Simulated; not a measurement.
# Hg2As4S8, PBE: a self-consistent calculation at fixed positions

Program: an electronic-structure code (development build), plane waves with its own PAW datasets. The cell is a known structure type with other elements put in, then strained and with its atoms displaced. It was generated, and needn't be a real material.

## Input

Lengths are in Å, energies in eV and positions fractional. Keys for the starting density, mixing and convergence are left out.

```yaml
crystal:
  lattice:
    - [0.042656, 5.128388, 5.130124]
    - [5.142586, 0.089406, 5.083375]
    - [5.283391, 5.222443, -0.051399]
  atoms:
    - { symbol: Hg, position: [0.985607, 0.004277, 0.995885] }
    - { symbol: Hg, position: [0.276041, 0.233853, 0.238554] }
    - { symbol: As, position: [0.663555, 0.651734, 0.595382] }
    - { symbol: As, position: [0.130814, 0.63439, 0.634478] }
    - { symbol: As, position: [0.641106, 0.622215, 0.11646] }
    - { symbol: As, position: [0.612883, 0.114436, 0.647634] }
    - { symbol: S, position: [0.404405, 0.394743, 0.358826] }
    - { symbol: S, position: [0.41851, 0.85736, 0.893832] }
    - { symbol: S, position: [0.377228, 0.389229, 0.821284] }
    - { symbol: S, position: [0.862732, 0.398612, 0.864942] }
    - { symbol: S, position: [0.827313, 0.400774, 0.387644] }
    - { symbol: S, position: [0.869889, 0.871138, 0.861252] }
    - { symbol: S, position: [0.376286, 0.816193, 0.418974] }
    - { symbol: S, position: [0.872763, 0.839303, 0.423854] }
kpoints:
  mp_grid: { grid: [3, 3, 3], shift: [0.0, 0.0, 0.0] }
magnetization:
  spin_polarized: false
scf:
  occupations: { method: fermi_dirac }
  lower_state_search: "off"
hamiltonian:
  pseudopotentials: { kind: paw }
  xc: pbe
basis:
  ecutwfc: 420
```

## Result

- Free energy: -54264.5362 eV per cell, -3876.0383 eV per atom (its zero depends on the PAW datasets)
- Energy extrapolated to zero smearing: -54264.5165 eV per cell
- Valence electrons: 148
- k-points at the start of the run: 14
- Spin: not polarised

Electrons near each atom are the smooth valence density's integral over a sphere (radii in Å: Hg 1.40, As 1.40, S 1.32). The spheres may overlap, only waves up to 11 Å⁻¹ are summed, and the values aren't ionic charges.

| Atom | Electrons |
|---|---|
| Hg 1 | 18.80 |
| Hg 2 | 18.64 |
| As 3 | 14.36 |
| As 4 | 14.33 |
| As 5 | 14.21 |
| As 6 | 14.10 |
| S 7 | 5.40 |
| S 8 | 5.50 |
| S 9 | 5.51 |
| S 10 | 5.51 |
| S 11 | 5.41 |
| S 12 | 5.58 |
| S 13 | 5.54 |
| S 14 | 5.67 |

Long-wave Fourier components of the smooth valence density, as its integral over the cell times exp(-iG·r), in electrons:

| h k l | d, Å | Re | Im |
|---|---|---|---|
| 0 0 1 | 6.057 | -2.17 | 5.34 |
| 1 1 1 | 5.978 | -4.97 | -3.77 |
| 1 0 0 | 5.913 | -4.75 | 7.85 |
| 0 1 0 | 5.842 | -1.34 | 7.20 |
| 0 1 1 | 5.189 | 0.52 | -2.85 |
| 1 1 0 | 5.132 | -5.03 | 2.95 |
| 1 0 1 | 5.128 | 0.07 | 4.00 |
| 1 1 2 | 3.714 | 28.9 | -3.90 |
| 1 0 -1 | 3.684 | 27.6 | -4.05 |
| 0 1 -1 | 3.628 | 29.4 | -8.19 |
| 2 1 1 | 3.627 | 30.2 | 9.24 |
| 1 2 1 | 3.614 | 29.3 | 3.14 |
| 1 -1 0 | 3.584 | 28.4 | -4.89 |
| 0 1 2 | 3.170 | 23.1 | 31.8 |

This state isn't known to be the ground state.
